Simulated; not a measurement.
# La3Os2O9, r2SCAN: a self-consistent calculation at fixed positions

Program: an electronic-structure code (development build), plane waves with its own PAW datasets. The cell is a crystal's, with a point defect. It was generated, and needn't be a real material.

## Input

Lengths are in Å, energies in eV and positions fractional. Keys for the starting density, mixing and convergence are left out.

```yaml
crystal:
  lattice:
    - [4.026283, 4.05842, -0.012551]
    - [4.03294, -4.065033, -0.072206]
    - [3.151379, -0.04953, -6.479574]
  atoms:
    - { symbol: La, position: [0.508458, 0.514421, 0.9915] }
    - { symbol: La, position: [0.199809, 0.733681, 0.537596] }
    - { symbol: La, position: [0.76319, 0.245042, 0.466073] }
    - { symbol: Os, position: [0.129547, 0.114485, 0.815843] }
    - { symbol: Os, position: [0.879742, 0.863164, 0.177177] }
    - { symbol: O, position: [0.854917, 0.821368, 0.912941] }
    - { symbol: O, position: [0.152963, 0.150921, 0.11094] }
    - { symbol: O, position: [0.356454, 0.895175, 0.765095] }
    - { symbol: O, position: [0.104635, 0.613061, 0.22574] }
    - { symbol: O, position: [0.911463, 0.352721, 0.776926] }
    - { symbol: O, position: [0.403634, 0.396183, 0.747395] }
    - { symbol: O, position: [0.578678, 0.614891, 0.301603] }
    - { symbol: O, position: [0.143003, 0.202754, 0.516837] }
    - { symbol: O, position: [0.839749, 0.808396, 0.446443] }
kpoints:
  mp_grid: { grid: [4, 4, 3], shift: [0.0, 0.0, 0.5] }
magnetization:
  spin_polarized: false
scf:
  occupations: { method: fermi_dirac }
  lower_state_search: "off"
hamiltonian:
  pseudopotentials: { kind: paw }
  xc: r2scan
basis:
  ecutwfc: 500
```

## Result

- Free energy: -46714.5340 eV per cell, -3336.7524 eV per atom (its zero depends on the PAW datasets)
- Energy extrapolated to zero smearing: -46714.4322 eV per cell
- Valence electrons: 119
- k-points at the start of the run: 26
- Spin: not polarised

Electrons near each atom are the smooth valence density's integral over a sphere (radii in Å: La 1.40, Os 1.40, O 0.95). The spheres may overlap, only waves up to 11 Å⁻¹ are summed, and the values aren't ionic charges.

| Atom | Electrons |
|---|---|
| La 1 | 8.10 |
| La 2 | 8.15 |
| La 3 | 8.12 |
| Os 4 | 15.54 |
| Os 5 | 15.58 |
| O 6 | 5.71 |
| O 7 | 5.60 |
| O 8 | 5.77 |
| O 9 | 5.67 |
| O 10 | 5.75 |
| O 11 | 5.71 |
| O 12 | 5.72 |
| O 13 | 5.70 |
| O 14 | 5.85 |

Long-wave Fourier components of the smooth valence density, as its integral over the cell times exp(-iG·r), in electrons:

| h k l | d, Å | Re | Im |
|---|---|---|---|
| 0 0 1 | 6.446 | 2.24 | 4.92 |
| 1 0 0 | 5.406 | 23.1 | -5.07 |
| 0 1 0 | 5.379 | 7.50 | 5.28 |
| 0 1 1 | 5.074 | 23.6 | 5.93 |
| 1 0 1 | 5.024 | 19.2 | -5.27 |
| 1 -1 0 | 4.061 | 32.1 | -1.46 |
| 1 1 1 | 3.998 | 18.0 | 1.19 |
| 1 1 0 | 3.605 | 7.37 | -4.27 |
| 1 0 -1 | 3.605 | -15.2 | 3.11 |
| 0 1 -1 | 3.571 | -15.4 | -2.24 |
| 1 -1 -1 | 3.459 | 17.2 | 3.37 |
| 1 -1 1 | 3.414 | 18.5 | -7.74 |
| 0 1 2 | 3.310 | 2.61 | -2.65 |
| 1 0 2 | 3.276 | -8.59 | 3.13 |

This state isn't known to be the ground state.
